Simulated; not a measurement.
# CsMnCl3, PBE0: a self-consistent calculation at fixed positions

Program: an electronic-structure code (development build), plane waves with its own PAW datasets. The cell is a known structure type with other elements put in, at an estimated volume. It was generated, and needn't be a real material.

## Input

Lengths are in Å, energies in eV and positions fractional. Keys for the starting density, mixing and convergence are left out.

```yaml
crystal:
  lattice:
    - [5.066561, 0.0, 0.0]
    - [0.0, 5.066561, 0.0]
    - [0.0, 0.0, 5.066561]
  atoms:
    - { symbol: Cs, position: [0.0, 0.0, 0.0] }
    - { symbol: Mn, position: [0.5, 0.5, 0.5], spin: 4.5 }
    - { symbol: Cl, position: [0.0, 0.5, 0.5] }
    - { symbol: Cl, position: [0.5, 0.0, 0.5] }
    - { symbol: Cl, position: [0.5, 0.5, 0.0] }
kpoints:
  mp_grid: { grid: [4, 4, 4], shift: [0, 0, 0] }
magnetization:
  spin_polarized: true
scf:
  occupations: { method: fermi_dirac }
hamiltonian:
  pseudopotentials: { kind: paw }
  xc: pbe0
basis:
  ecutwfc: 420
```

## Result

- Free energy: -12823.0126 eV per cell, -2564.6025 eV per atom (its zero depends on the PAW datasets)
- Energy extrapolated to zero smearing: -12823.0126 eV per cell
- Valence electrons: 45
- k-points at the start of the run: 10
- Spin: collinear
- Total spin moment of the cell: about 5.0 μB

Electrons near each atom are the smooth valence density's integral over a sphere (radii in Å: Cs 1.40, Mn 1.40, Cl 1.28). The spheres may overlap, only waves up to 11 Å⁻¹ are summed, and the values aren't ionic charges. The spin moments are the program's own, from other spheres that don't overlap.

| Atom | Electrons | Spin moment, μB |
|---|---|---|
| Cs 1 | 6.70 | 0.00 |
| Mn 2 | 13.81 | 4.52 |
| Cl 3 | 6.29 | 0.05 |
| Cl 4 | 6.29 | 0.05 |
| Cl 5 | 6.29 | 0.05 |

Long-wave Fourier components of the smooth valence density, as the integral over the cell of the density times exp(-iG·r), in electrons:

| h k l | d, Å | Re | Im |
|---|---|---|---|
| 0 0 1 | 5.067 | -12.4 | 0.00 |
| 0 1 0 | 5.067 | -12.4 | 0.00 |
| 1 0 0 | 5.067 | -12.4 | 0.00 |
| 0 1 1 | 3.583 | 10.8 | 0.00 |
| 0 1 -1 | 3.583 | 10.8 | 0.00 |
| 1 0 1 | 3.583 | 10.8 | 0.00 |
| 1 0 -1 | 3.583 | 10.8 | 0.00 |
| 1 1 0 | 3.583 | 10.8 | 0.00 |
| 1 -1 0 | 3.583 | 10.8 | 0.00 |
| 1 1 1 | 2.925 | 2.95 | 0.00 |
| 1 1 -1 | 2.925 | 2.95 | 0.00 |
| 1 -1 1 | 2.925 | 2.95 | 0.00 |
| 1 -1 -1 | 2.925 | 2.95 | 0.00 |
| 0 0 2 | 2.533 | 19.1 | 0.00 |

This state isn't known to be the ground state.
